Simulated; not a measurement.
# Ca4Ga4Pt4, r2SCAN: a self-consistent calculation at fixed positions

Program: an electronic-structure code (development build), plane waves with its own PAW datasets. The cell is disordered. It was generated, and needn't be a real material.

## Input

Lengths are in Å, energies in eV and positions fractional. Keys for the starting density, mixing and convergence are left out.

```yaml
crystal:
  lattice:
    - [7.313734, 0.687694, -1.219936]
    - [0.30782, 4.659143, 0.553326]
    - [1.268515, 0.493455, 7.60692]
  atoms:
    - { symbol: Ca, position: [0.580842, 0.768373, 0.148021] }
    - { symbol: Ca, position: [0.83403, 0.257979, 0.004748] }
    - { symbol: Ca, position: [0.563257, 0.693672, 0.721803] }
    - { symbol: Ca, position: [0.150346, 0.707691, 0.961077] }
    - { symbol: Ga, position: [0.689232, 0.351298, 0.464037] }
    - { symbol: Ga, position: [0.177061, 0.835406, 0.307791] }
    - { symbol: Ga, position: [0.877559, 0.989226, 0.70088] }
    - { symbol: Ga, position: [0.847816, 0.86856, 0.397495] }
    - { symbol: Pt, position: [0.037997, 0.459948, 0.659393] }
    - { symbol: Pt, position: [0.343516, 0.302858, 0.466877] }
    - { symbol: Pt, position: [0.007422, 0.376718, 0.321338] }
    - { symbol: Pt, position: [0.351246, 0.20465, 0.832469] }
kpoints:
  mp_grid: { grid: [3, 4, 3], shift: [0.0, 0.0, 0.5] }
magnetization:
  spin_polarized: false
scf:
  occupations: { method: cold, width: 0.1476 }
  lower_state_search: "off"
hamiltonian:
  pseudopotentials: { kind: paw }
  xc: r2scan
basis:
  ecutwfc: 500
```

## Result

- Free energy: -72598.9612 eV per cell, -6049.9134 eV per atom (its zero depends on the PAW datasets)
- Energy extrapolated to zero smearing: -72598.9597 eV per cell
- Valence electrons: 164
- k-points at the start of the run: 19
- Spin: not polarised

Electrons near each atom are the smooth valence density's integral over a sphere (radii in Å: Ca 1.40, Ga 1.40, Pt 1.40). The spheres may overlap, only waves up to 11 Å⁻¹ are summed, and the values aren't ionic charges.

| Atom | Electrons |
|---|---|
| Ca 1 | 8.43 |
| Ca 2 | 8.52 |
| Ca 3 | 8.48 |
| Ca 4 | 8.52 |
| Ga 5 | 12.21 |
| Ga 6 | 12.01 |
| Ga 7 | 12.22 |
| Ga 8 | 12.30 |
| Pt 9 | 17.03 |
| Pt 10 | 16.92 |
| Pt 11 | 17.11 |
| Pt 12 | 16.93 |

Long-wave Fourier components of the smooth valence density, as the integral over the cell of the density times exp(-iG·r), in electrons:

| h k l | d, Å | Re | Im |
|---|---|---|---|
| 0 0 1 | 7.586 | -32.5 | 3.76 |
| 1 0 0 | 7.375 | 23.8 | -4.94 |
| 1 0 -1 | 5.343 | -13.6 | 2.26 |
| 1 0 1 | 5.234 | -7.31 | -13.5 |
| 0 1 0 | 4.572 | -11.5 | -17.9 |
| 0 1 1 | 4.295 | 23.0 | 14.2 |
| 1 1 0 | 4.151 | -14.0 | 10.1 |
| 1 1 1 | 3.918 | -4.72 | -24.0 |
| 0 0 2 | 3.793 | -8.12 | 24.2 |
| 2 0 0 | 3.688 | 1.81 | 11.1 |
| 1 -1 0 | 3.666 | 2.07 | 4.10 |
| 0 1 -1 | 3.622 | 0.61 | 11.5 |
| 1 -1 -1 | 3.535 | -9.52 | -8.31 |
| 1 1 -1 | 3.416 | 16.2 | -0.73 |

This state isn't known to be the ground state.
